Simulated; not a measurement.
# Ga4Sr4Ca4, a composed functional: a self-consistent calculation at fixed positions

Program: an electronic-structure code (development build), plane waves with its own PAW datasets. The cell is a known structure type with other elements put in, at an estimated volume, with no exact symmetry. It was generated, and needn't be a real material.

## Input

Lengths are in Å, energies in eV and positions fractional. Keys for the starting density, mixing and convergence are left out.

```yaml
crystal:
  lattice:
    - [8.37999916, 0.00567788, 0.00519636]
    - [0.00346187, 5.10267582, 0.00425968]
    - [0.00587758, 0.00789997, 9.45941052]
  atoms:
    - { symbol: Ga, position: [0.270256, 0.244733, 0.41868] }
    - { symbol: Ga, position: [0.214312, 0.737675, 0.908636] }
    - { symbol: Ga, position: [0.751861, 0.281645, 0.117712] }
    - { symbol: Ga, position: [0.743804, 0.797854, 0.602507] }
    - { symbol: Sr, position: [0.024076, 0.232859, 0.691441] }
    - { symbol: Sr, position: [0.469409, 0.782921, 0.176529] }
    - { symbol: Sr, position: [0.504182, 0.261373, 0.818506] }
    - { symbol: Sr, position: [0.965103, 0.751162, 0.340927] }
    - { symbol: Ca, position: [0.155413, 0.244341, 0.086668] }
    - { symbol: Ca, position: [0.375495, 0.794703, 0.576925] }
    - { symbol: Ca, position: [0.681088, 0.228066, 0.452028] }
    - { symbol: Ca, position: [0.875053, 0.732022, 0.908183] }
kpoints:
  mp_grid: { grid: [2, 4, 2], shift: [0.0, 0.5, 0.5] }
magnetization:
  spin_polarized: false
scf:
  occupations: { method: fermi_dirac }
  lower_state_search: "off"
hamiltonian:
  pseudopotentials: { kind: paw }
  xc: { exchange: pbe, correlation: lda }
basis:
  ecutwfc: 420
```

## Result

- Free energy: -36974.9697 eV per cell, -3081.2475 eV per atom (its zero depends on the PAW datasets)
- Energy extrapolated to zero smearing: -36974.7120 eV per cell
- Valence electrons: 132
- k-points at the start of the run: 8
- Spin: not polarised

Electrons near each atom are the smooth valence density's integral over a sphere (radii in Å: Ga 1.40, Sr 1.40, Ca 1.40). The spheres may overlap, only waves up to 11 Å⁻¹ are summed, and the values aren't ionic charges.

| Atom | Electrons |
|---|---|
| Ga 1 | 11.89 |
| Ga 2 | 11.97 |
| Ga 3 | 11.85 |
| Ga 4 | 12.05 |
| Sr 5 | 8.04 |
| Sr 6 | 8.00 |
| Sr 7 | 8.01 |
| Sr 8 | 8.03 |
| Ca 9 | 8.44 |
| Ca 10 | 8.47 |
| Ca 11 | 8.51 |
| Ca 12 | 8.46 |

Long-wave Fourier components of the smooth valence density, as its integral over the cell times exp(-iG·r), in electrons:

| h k l | d, Å | Re | Im |
|---|---|---|---|
| 0 0 1 | 9.459 | -2.90 | 2.54 |
| 1 0 0 | 8.380 | 1.97 | 0.27 |
| 1 0 1 | 6.277 | 8.44 | -2.88 |
| 1 0 -1 | 6.269 | 7.25 | -5.83 |
| 0 1 0 | 5.103 | 5.09 | -0.64 |
| 0 0 2 | 4.730 | 15.0 | -2.46 |
| 0 1 1 | 4.494 | -22.8 | 3.72 |
| 0 1 -1 | 4.488 | 5.99 | 0.07 |
| 1 1 0 | 4.361 | -3.39 | 2.49 |
| 1 -1 0 | 4.356 | -2.16 | -2.69 |
| 2 0 0 | 4.190 | -24.7 | 2.41 |
| 1 0 2 | 4.121 | 18.6 | 2.98 |
| 1 0 -2 | 4.117 | -19.8 | -9.67 |
| 1 1 1 | 3.963 | 11.6 | -2.62 |

This state isn't known to be the ground state.
